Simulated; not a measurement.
# Fe2Cl2O2, a composed functional: a self-consistent calculation at fixed positions

Program: an electronic-structure code (development build), plane waves with its own PAW datasets. The cell is strained, with displaced atoms. It was generated, and needn't be a real material.

## Input

Lengths are in Å, energies in eV and positions fractional. Keys for the starting density, mixing and convergence are left out.

```yaml
crystal:
  lattice:
    - [3.851385, -0.016392, -0.119901]
    - [-0.03344, 7.696478, -0.237163]
    - [-0.105512, -0.102306, 3.383539]
  atoms:
    - { symbol: Fe, position: [0.974278, 0.112986, 0.508329], spin: 4.0 }
    - { symbol: Fe, position: [0.51795, 0.880954, 0.996341], spin: 4.0 }
    - { symbol: Cl, position: [0.039098, 0.295431, 0.06319], spin: 0.0 }
    - { symbol: Cl, position: [0.506361, 0.700414, 0.470475], spin: 0.0 }
    - { symbol: O, position: [0.018868, 0.893146, 0.972331], spin: 0.0 }
    - { symbol: O, position: [0.516219, 0.096127, 0.485715], spin: 0.0 }
kpoints:
  mp_grid: { grid: [3, 1, 3], shift: [0, 0, 0] }
magnetization:
  spin_polarized: true
scf:
  occupations: { method: fermi_dirac, width: 0.03 }
hamiltonian:
  pseudopotentials: { kind: paw }
  xc: { preset: r2scan0, exx: 0.363 }
basis:
  ecutwfc: 500
```

## Result

The hybrid ran on the mesh above. Its free energy and density were then corrected to a 5×3×5 mesh, by adding the change that an r2SCAN run showed between the two meshes.

- Free energy: -12271.8285 eV per cell, -2045.3048 eV per atom (its zero depends on the PAW datasets)
- Valence electrons: 58
- k-points at the start of the run: 5
- Spin: collinear
- Total spin moment of the cell: about 9.9 μB

Electrons near each atom are the smooth valence density's integral over a sphere (radii in Å: Fe 1.40, Cl 1.28, O 0.95). The spheres may overlap, only waves up to 11 Å⁻¹ are summed, and the values aren't ionic charges. The spin moments are the program's own, from other spheres that don't overlap.

| Atom | Electrons | Spin moment, μB |
|---|---|---|
| Fe 1 | 15.81 | 3.85 |
| Fe 2 | 15.67 | 4.04 |
| Cl 3 | 6.41 | 0.17 |
| Cl 4 | 6.42 | 0.19 |
| O 5 | 5.75 | 0.40 |
| O 6 | 5.78 | 0.40 |

Long-wave Fourier components of the smooth valence density, as its integral over the cell times exp(-iG·r), in electrons:

| h k l | d, Å | Re | Im |
|---|---|---|---|
| 0 1 0 | 7.685 | 27.7 | 0.69 |
| 1 0 0 | 3.846 | -0.20 | 2.42 |
| 0 2 0 | 3.843 | -1.97 | 0.11 |
| 1 -1 0 | 3.455 | 0.30 | 20.3 |
| 1 1 0 | 3.423 | 0.07 | -14.9 |
| 0 0 1 | 3.374 | -0.30 | -1.08 |
| 0 1 -1 | 3.162 | 0.93 | 12.2 |
| 0 1 1 | 3.022 | -1.58 | 15.1 |
| 1 -2 0 | 2.734 | -1.62 | 10.3 |
| 1 2 0 | 2.703 | 2.06 | -8.49 |
| 1 0 -1 | 2.619 | -6.56 | -2.98 |
| 0 2 -1 | 2.616 | -0.77 | 29.5 |
| 0 3 0 | 2.562 | -10.3 | -0.79 |
| 1 1 -1 | 2.510 | -10.9 | -2.36 |

This state isn't known to be the ground state. A hybrid can settle in a wrong state on a partly filled d or f shell, so these values are doubtful.
